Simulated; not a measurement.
# Zr2Fe4, r2SCANh: a self-consistent calculation at fixed positions

Program: an electronic-structure code (development build), plane waves with its own PAW datasets. The cell is strained, with displaced atoms. It was generated, and needn't be a real material.

## Input

Lengths are in Å, energies in eV and positions fractional. Keys for the starting density, mixing and convergence are left out.

```yaml
crystal:
  lattice:
    - [-0.000537, 3.540819, 3.540794]
    - [3.538379, -0.000992, 3.541248]
    - [3.534269, 3.537163, 0.003119]
  atoms:
    - { symbol: Zr, position: [0.986596, 0.994173, 0.995535] }
    - { symbol: Zr, position: [0.245349, 0.25994, 0.242229] }
    - { symbol: Fe, position: [0.66904, 0.623124, 0.603451] }
    - { symbol: Fe, position: [0.140478, 0.589719, 0.624306] }
    - { symbol: Fe, position: [0.631743, 0.567911, 0.196467] }
    - { symbol: Fe, position: [0.646437, 0.120151, 0.573075] }
kpoints:
  mp_grid: { grid: [3, 3, 3], shift: [0, 0, 0] }
magnetization:
  spin_polarized: false
scf:
  occupations: { method: fermi_dirac, width: 0.0186 }
hamiltonian:
  pseudopotentials: { kind: paw }
  xc: r2scanh
basis:
  ecutwfc: 500
```

## Result

The hybrid ran on the mesh above. Its free energy and density were then corrected to a 5×5×5 mesh, by adding the change that an r2SCAN run showed between the two meshes.

- Free energy: -26324.2766 eV per cell, -4387.3794 eV per atom (its zero depends on the PAW datasets)
- Valence electrons: 88
- k-points at the start of the run: 14
- Spin: not polarised

Electrons near each atom are the smooth valence density's integral over a sphere (radii in Å: Zr 1.40, Fe 1.40). The spheres may overlap, only waves up to 11 Å⁻¹ are summed, and the values aren't ionic charges.

| Atom | Electrons |
|---|---|
| Zr 1 | 10.02 |
| Zr 2 | 10.05 |
| Fe 3 | 16.07 |
| Fe 4 | 16.03 |
| Fe 5 | 16.26 |
| Fe 6 | 16.23 |

Long-wave Fourier components of the smooth valence density, as its integral over the cell times exp(-iG·r), in electrons:

| h k l | d, Å | Re | Im |
|---|---|---|---|
| 0 1 0 | 4.088 | -15.7 | 5.13 |
| 1 0 0 | 4.087 | -6.87 | 14.4 |
| 1 1 1 | 4.087 | -7.48 | -12.6 |
| 0 0 1 | 4.082 | -19.2 | 3.05 |
| 1 0 1 | 3.539 | 7.68 | -0.96 |
| 1 1 0 | 3.539 | 0.29 | 1.98 |
| 0 1 1 | 3.537 | 1.38 | 0.15 |
| 2 1 1 | 2.504 | 9.64 | 4.14 |
| 1 -1 0 | 2.503 | 8.52 | -1.34 |
| 1 2 1 | 2.503 | 8.56 | 5.05 |
| 0 1 -1 | 2.502 | 12.4 | -3.93 |
| 1 0 -1 | 2.501 | 8.09 | -11.5 |
| 1 1 2 | 2.500 | 9.17 | 13.3 |
| 2 0 1 | 2.135 | 16.1 | 16.9 |

This state isn't known to be the ground state.
